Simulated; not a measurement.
# Rb2SrAlF6, r2SCAN: a self-consistent calculation at fixed positions

Program: an electronic-structure code (development build), plane waves with its own PAW datasets. The cell is a known structure type with other elements put in, then strained and with its atoms displaced. It was generated, and needn't be a real material.

## Input

Lengths are in Å, energies in eV and positions fractional. Keys for the starting density, mixing and convergence are left out.

```yaml
crystal:
  lattice:
    - [-0.013524, 4.155549, 4.155326]
    - [4.171155, -0.016102, 4.157904]
    - [4.163333, 4.150305, -0.00828]
  atoms:
    - { symbol: Rb, position: [0.236138, 0.258098, 0.255557] }
    - { symbol: Rb, position: [0.734817, 0.742773, 0.75698] }
    - { symbol: Sr, position: [0.490774, 0.48911, 0.507284] }
    - { symbol: Al, position: [0.017575, 0.994833, 0.994439] }
    - { symbol: F, position: [0.72918, 0.238682, 0.257283] }
    - { symbol: F, position: [0.244651, 0.764832, 0.232809] }
    - { symbol: F, position: [0.231059, 0.772709, 0.745603] }
    - { symbol: F, position: [0.783876, 0.240458, 0.762186] }
    - { symbol: F, position: [0.225857, 0.261462, 0.751701] }
    - { symbol: F, position: [0.766283, 0.771536, 0.226839] }
kpoints:
  mp_grid: { grid: [4, 4, 4], shift: [0.0, 0.0, 0.0] }
magnetization:
  spin_polarized: false
scf:
  occupations: { method: fermi_dirac }
  lower_state_search: "off"
hamiltonian:
  pseudopotentials: { kind: paw }
  xc: r2scan
basis:
  ecutwfc: 500
```

## Result

- Free energy: -15522.5089 eV per cell, -1552.2509 eV per atom (its zero depends on the PAW datasets)
- Energy extrapolated to zero smearing: -15522.4645 eV per cell
- Valence electrons: 73
- k-points at the start of the run: 36
- Spin: not polarised

Electrons near each atom are the smooth valence density's integral over a sphere (radii in Å: Rb 1.40, Sr 1.40, Al 1.40, F 0.96). The spheres may overlap, only waves up to 11 Å⁻¹ are summed, and the values aren't ionic charges.

| Atom | Electrons |
|---|---|
| Rb 1 | 7.51 |
| Rb 2 | 7.51 |
| Sr 3 | 8.62 |
| Al 4 | 2.79 |
| F 5 | 6.79 |
| F 6 | 6.80 |
| F 7 | 6.79 |
| F 8 | 6.79 |
| F 9 | 6.82 |
| F 10 | 6.77 |

Long-wave Fourier components of the smooth valence density, as its integral over the cell times exp(-iG·r), in electrons:

| h k l | d, Å | Re | Im |
|---|---|---|---|
| 0 1 0 | 4.820 | -3.48 | -0.54 |
| 1 0 0 | 4.816 | -2.57 | -0.64 |
| 0 0 1 | 4.808 | -3.88 | 0.41 |
| 1 1 1 | 4.795 | -1.23 | -0.70 |
| 0 1 1 | 4.174 | 8.47 | 0.79 |
| 1 0 1 | 4.161 | 8.64 | 2.88 |
| 1 1 0 | 4.161 | 8.45 | 0.45 |
| 1 -1 0 | 2.954 | 2.45 | 1.09 |
| 1 0 -1 | 2.949 | 2.36 | -0.68 |
| 0 1 -1 | 2.946 | 2.42 | 2.75 |
| 1 2 1 | 2.945 | 2.30 | 0.64 |
| 1 1 2 | 2.939 | 2.46 | 0.84 |
| 2 1 1 | 2.938 | 2.50 | 5.66 |
| 1 -1 -1 | 2.519 | -1.72 | -0.28 |

This state isn't known to be the ground state.
